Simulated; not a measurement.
# HgCdO2, r2SCAN: a self-consistent calculation at fixed positions

Program: an electronic-structure code (development build), plane waves with its own PAW datasets. The cell is a crystal's, with a point defect. It was generated, and needn't be a real material.

## Input

Lengths are in Å, energies in eV and positions fractional. Keys for the starting density, mixing and convergence are left out.

```yaml
crystal:
  lattice:
    - [3.054939, 1.760243, -0.023758]
    - [3.048046, -1.748397, 0.071904]
    - [0.08524, 0.163056, -5.794357]
  atoms:
    - { symbol: Hg, position: [0.966867, 0.004175, 0.015031] }
    - { symbol: Cd, position: [0.551675, 0.429098, 0.478623] }
    - { symbol: O, position: [0.324969, 0.352562, 0.213393] }
    - { symbol: O, position: [0.640064, 0.723208, 0.811773] }
kpoints:
  mp_grid: { grid: [6, 6, 3], shift: [0.0, 0.5, 0.5] }
magnetization:
  spin_polarized: false
scf:
  occupations: { method: fermi_dirac }
hamiltonian:
  pseudopotentials: { kind: paw }
  xc: r2scan
basis:
  ecutwfc: 500
```

## Result

- Free energy: -23229.1077 eV per cell, -5807.2769 eV per atom (its zero depends on the PAW datasets)
- Energy extrapolated to zero smearing: -23229.1024 eV per cell
- Valence electrons: 52
- k-points at the start of the run: 54
- Spin: not polarised

Electrons near each atom are the smooth valence density's integral over a sphere (radii in Å: Hg 1.40, Cd 1.40, O 0.95). The spheres may overlap, only waves up to 11 Å⁻¹ are summed, and the values aren't ionic charges.

| Atom | Electrons |
|---|---|
| Hg 1 | 18.56 |
| Cd 2 | 19.01 |
| O 3 | 5.71 |
| O 4 | 5.54 |

Long-wave Fourier components of the smooth valence density, as its integral over the cell times exp(-iG·r), in electrons:

| h k l | d, Å | Re | Im |
|---|---|---|---|
| 0 0 1 | 5.788 | 3.27 | -4.22 |
| 1 1 0 | 3.051 | 21.0 | 4.54 |
| 1 0 0 | 3.043 | -5.40 | 6.37 |
| 0 1 0 | 3.035 | -3.08 | -5.35 |
| 0 0 2 | 2.894 | 17.4 | 2.31 |
| 1 0 1 | 2.753 | 15.9 | -1.35 |
| 0 1 -1 | 2.739 | 29.8 | 3.63 |
| 1 1 1 | 2.707 | 4.48 | -3.26 |
| 1 1 -1 | 2.692 | -9.42 | 3.66 |
| 0 1 1 | 2.640 | 13.6 | 7.88 |
| 1 0 -1 | 2.639 | 26.7 | -1.13 |
| 1 0 2 | 2.153 | -1.62 | 0.81 |
| 0 1 -2 | 2.143 | 4.14 | -0.74 |
| 1 1 2 | 2.107 | 23.5 | 2.01 |

This state isn't known to be the ground state.
